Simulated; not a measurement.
# LaNiGa3, PBEsol with spin-orbit coupling: a self-consistent calculation at fixed positions

Program: an electronic-structure code (development build), plane waves with its own PAW datasets. The cell is a known structure type with other elements put in, at an estimated volume. It was generated, and needn't be a real material.

## Input

Lengths are in Å, energies in eV and positions fractional. Keys for the starting density, mixing and convergence are left out.

```yaml
crystal:
  lattice:
    - [0.0, 4.200746, 0.0]
    - [4.200746, 0.0, 0.0]
    - [2.100373, 2.100373, -5.122935]
  atoms:
    - { symbol: La, position: [0.1336, 0.1336, 0.7328] }
    - { symbol: Ni, position: [0.5204, 0.5204, 0.9592], spin: 2, spin_axis: [0.35469, 0.35469, -0.8651] }
    - { symbol: Ga, position: [0.8827, 0.3827, 0.2346] }
    - { symbol: Ga, position: [0.3827, 0.8827, 0.2346] }
    - { symbol: Ga, position: [0.7515, 0.7515, 0.497] }
kpoints:
  mp_grid: { grid: [5, 5, 4], shift: [0.0, 0.0, 0.0] }
magnetization:
  noncollinear: true
  spin_orbit: true
scf:
  occupations: { method: fermi_dirac }
hamiltonian:
  pseudopotentials: { kind: paw_fr }
  xc: pbesol
basis:
  ecutwfc: 420
```

## Result

- Free energy: -23204.5284 eV per cell, -4640.9057 eV per atom (its zero depends on the PAW datasets)
- Energy extrapolated to zero smearing: -23204.4767 eV per cell
- Valence electrons: 68
- k-points at the start of the run: 55
- Spin: spinor wavefunctions, with every site's spin moment under 0.01 μB

Electrons near each atom are the smooth valence density's integral over a sphere (radii in Å: La 1.40, Ni 1.38, Ga 1.40). The spheres may overlap, only waves up to 11 Å⁻¹ are summed, and the values aren't ionic charges.

| Atom | Electrons |
|---|---|
| La 1 | 8.21 |
| Ni 2 | 17.81 |
| Ga 3 | 12.30 |
| Ga 4 | 12.30 |
| Ga 5 | 12.52 |

Long-wave Fourier components of the smooth valence density, as its integral over the cell times exp(-iG·r), in electrons:

| h k l | d, Å | Re | Im |
|---|---|---|---|
| 0 0 1 | 5.123 | 5.83 | -11.0 |
| 0 1 0 | 3.887 | -11.1 | 7.95 |
| 0 1 1 | 3.887 | -11.1 | -7.95 |
| 1 0 0 | 3.887 | -11.1 | 7.95 |
| 1 0 1 | 3.887 | -11.1 | -7.95 |
| 1 1 1 | 2.970 | 8.35 | 0.00 |
| 1 -1 0 | 2.970 | 8.35 | 0.00 |
| 0 1 2 | 2.650 | -14.6 | 5.51 |
| 0 1 -1 | 2.650 | -14.6 | -5.51 |
| 1 0 2 | 2.650 | -14.6 | 5.51 |
| 1 0 -1 | 2.650 | -14.6 | -5.51 |
| 1 1 0 | 2.570 | 1.88 | -22.4 |
| 1 1 2 | 2.570 | 1.88 | 22.4 |
| 1 -1 1 | 2.570 | 1.88 | 22.4 |

This state isn't known to be the ground state.
